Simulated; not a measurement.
# Sc10S6, r2SCAN: a self-consistent calculation at fixed positions

Program: an electronic-structure code (development build), plane waves with its own PAW datasets. The cell is a known structure type with other elements put in, at an estimated volume. It was generated, and needn't be a real material.

## Input

Lengths are in Å, energies in eV and positions fractional. Keys for the starting density, mixing and convergence are left out.

```yaml
crystal:
  lattice:
    - [7.896248, 0.0, 0.0]
    - [-3.948124, 6.838354, 0.0]
    - [0.0, 0.0, 5.742895]
  atoms:
    - { symbol: Sc, position: [0.3333, 0.6667, 0.0] }
    - { symbol: Sc, position: [0.6666, 0.3333, 0.5] }
    - { symbol: Sc, position: [0.6667, 0.3333, 0.0] }
    - { symbol: Sc, position: [0.3334, 0.6667, 0.5] }
    - { symbol: S, position: [0.606, 0.0, 0.25] }
    - { symbol: S, position: [0.606, 0.606, 0.75] }
    - { symbol: S, position: [0.0, 0.606, 0.25] }
    - { symbol: S, position: [0.394, 0.0, 0.75] }
    - { symbol: S, position: [0.394, 0.394, 0.25] }
    - { symbol: S, position: [0.0, 0.394, 0.75] }
    - { symbol: Sc, position: [0.24, 0.0, 0.25] }
    - { symbol: Sc, position: [0.24, 0.24, 0.75] }
    - { symbol: Sc, position: [0.0, 0.24, 0.25] }
    - { symbol: Sc, position: [0.76, 0.0, 0.75] }
    - { symbol: Sc, position: [0.76, 0.76, 0.25] }
    - { symbol: Sc, position: [0.0, 0.76, 0.75] }
kpoints:
  mp_grid: { grid: [3, 3, 3], shift: [0.0, 0.0, 0.0] }
magnetization:
  spin_polarized: false
scf:
  occupations: { method: fermi_dirac }
  lower_state_search: "off"
hamiltonian:
  pseudopotentials: { kind: paw }
  xc: r2scan
basis:
  ecutwfc: 500
```

## Result

- Free energy: -26860.5062 eV per cell, -1678.7816 eV per atom (its zero depends on the PAW datasets)
- Energy extrapolated to zero smearing: -26860.2464 eV per cell
- Valence electrons: 146
- k-points at the start of the run: 10
- Spin: not polarised

Electrons near each atom are the smooth valence density's integral over a sphere (radii in Å: Sc 1.40, S 1.32). The spheres may overlap, only waves up to 11 Å⁻¹ are summed, and the values aren't ionic charges.

| Atom | Electrons |
|---|---|
| Sc 1 | 9.66 |
| Sc 2 | 9.66 |
| Sc 3 | 9.66 |
| Sc 4 | 9.66 |
| S 5 | 5.41 |
| S 6 | 5.41 |
| S 7 | 5.41 |
| S 8 | 5.41 |
| S 9 | 5.41 |
| S 10 | 5.41 |
| Sc 11 | 9.49 |
| Sc 12 | 9.49 |
| Sc 13 | 9.49 |
| Sc 14 | 9.49 |
| Sc 15 | 9.49 |
| Sc 16 | 9.49 |

Long-wave Fourier components of the smooth valence density, as its integral over the cell times exp(-iG·r), in electrons:

| h k l | d, Å | Re | Im |
|---|---|---|---|
| 0 1 0 | 6.838 | -3.39 | 0.00 |
| 1 0 0 | 6.838 | -3.41 | 0.00 |
| 1 -1 0 | 6.838 | -3.41 | 0.00 |
| 1 1 0 | 3.948 | 7.96 | 0.00 |
| 1 -2 0 | 3.948 | 7.96 | 0.00 |
| 2 -1 0 | 3.948 | 7.96 | 0.00 |
| 0 2 0 | 3.419 | -18.4 | 0.00 |
| 2 0 0 | 3.419 | -18.4 | 0.00 |
| 2 -2 0 | 3.419 | -18.4 | 0.00 |
| 1 1 1 | 3.253 | -12.0 | 0.00 |
| 1 1 -1 | 3.253 | 12.0 | 0.00 |
| 1 -2 1 | 3.253 | -12.0 | 0.00 |
| 1 -2 -1 | 3.253 | 12.0 | 0.00 |
| 2 -1 1 | 3.253 | 12.0 | 0.00 |

This state isn't known to be the ground state.
